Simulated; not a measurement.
# Sn4Ga2Nb10, PBE: a self-consistent calculation at fixed positions

Program: an electronic-structure code (development build), plane waves with its own PAW datasets. The cell is strained, with displaced atoms. It was generated, and needn't be a real material.

## Input

Lengths are in Å, energies in eV and positions fractional. Keys for the starting density, mixing and convergence are left out.

```yaml
crystal:
  lattice:
    - [-0.089026, -0.048895, 5.014434]
    - [5.275001, -5.134823, 2.466187]
    - [5.466345, 5.23714, -2.648229]
  atoms:
    - { symbol: Sn, position: [0.711252, 0.487518, 0.861653] }
    - { symbol: Sn, position: [0.169938, 0.179939, 0.510402] }
    - { symbol: Sn, position: [0.344129, 0.517731, 0.160847] }
    - { symbol: Sn, position: [0.839768, 0.844166, 0.49706] }
    - { symbol: Ga, position: [0.258154, 0.996464, 0.981251] }
    - { symbol: Ga, position: [0.760268, 0.013703, 0.988433] }
    - { symbol: Nb, position: [0.734067, 0.514201, 0.524821] }
    - { symbol: Nb, position: [0.227034, 0.479911, 0.487942] }
    - { symbol: Nb, position: [0.204861, 0.886856, 0.29699] }
    - { symbol: Nb, position: [0.063204, 0.745092, 0.862171] }
    - { symbol: Nb, position: [0.814942, 0.140215, 0.708325] }
    - { symbol: Nb, position: [0.922829, 0.324556, 0.138985] }
    - { symbol: Nb, position: [0.308436, 0.255917, 0.870964] }
    - { symbol: Nb, position: [0.432284, 0.837603, 0.702113] }
    - { symbol: Nb, position: [0.674568, 0.726192, 0.140214] }
    - { symbol: Nb, position: [0.537959, 0.156459, 0.279759] }
kpoints:
  mp_grid: { grid: [4, 3, 3], shift: [0.0, 0.5, 0.5] }
magnetization:
  spin_polarized: false
scf:
  occupations: { method: fermi_dirac, width: 0.0897 }
  lower_state_search: "off"
hamiltonian:
  pseudopotentials: { kind: paw }
  xc: pbe
basis:
  ecutwfc: 420
```

## Result

- Free energy: -77184.3100 eV per cell, -4824.0194 eV per atom (its zero depends on the PAW datasets)
- Energy extrapolated to zero smearing: -77184.1849 eV per cell
- Valence electrons: 212
- k-points at the start of the run: 19
- Spin: not polarised

Electrons near each atom are the smooth valence density's integral over a sphere (radii in Å: Sn 1.40, Ga 1.40, Nb 1.40). The spheres may overlap, only waves up to 11 Å⁻¹ are summed, and the values aren't ionic charges.

| Atom | Electrons |
|---|---|
| Sn 1 | 12.83 |
| Sn 2 | 12.83 |
| Sn 3 | 12.70 |
| Sn 4 | 12.74 |
| Ga 5 | 13.07 |
| Ga 6 | 12.84 |
| Nb 7 | 11.62 |
| Nb 8 | 11.70 |
| Nb 9 | 11.38 |
| Nb 10 | 11.58 |
| Nb 11 | 11.54 |
| Nb 12 | 11.60 |
| Nb 13 | 11.61 |
| Nb 14 | 11.44 |
| Nb 15 | 11.47 |
| Nb 16 | 11.39 |

Long-wave Fourier components of the smooth valence density, as its integral over the cell times exp(-iG·r), in electrons:

| h k l | d, Å | Re | Im |
|---|---|---|---|
| 0 0 1 | 7.511 | 9.14 | 1.97 |
| 0 1 0 | 7.370 | 9.36 | -1.76 |
| 0 1 1 | 5.367 | 7.41 | 4.99 |
| 0 1 -1 | 5.160 | 7.15 | -5.27 |
| 1 0 -1 | 4.602 | 0.99 | -2.88 |
| 1 1 -1 | 4.542 | 0.53 | -4.69 |
| 1 1 0 | 4.482 | -1.69 | -6.89 |
| 1 0 0 | 4.475 | 0.87 | -0.56 |
| 0 0 2 | 3.756 | 15.8 | 1.40 |
| 0 2 0 | 3.685 | 8.48 | 4.40 |
| 1 0 -2 | 3.537 | 5.61 | -3.07 |
| 1 1 -2 | 3.479 | -5.15 | 2.63 |
| 1 -1 -1 | 3.476 | -14.5 | -3.85 |
| 1 2 0 | 3.402 | -2.93 | 11.3 |

This state isn't known to be the ground state.
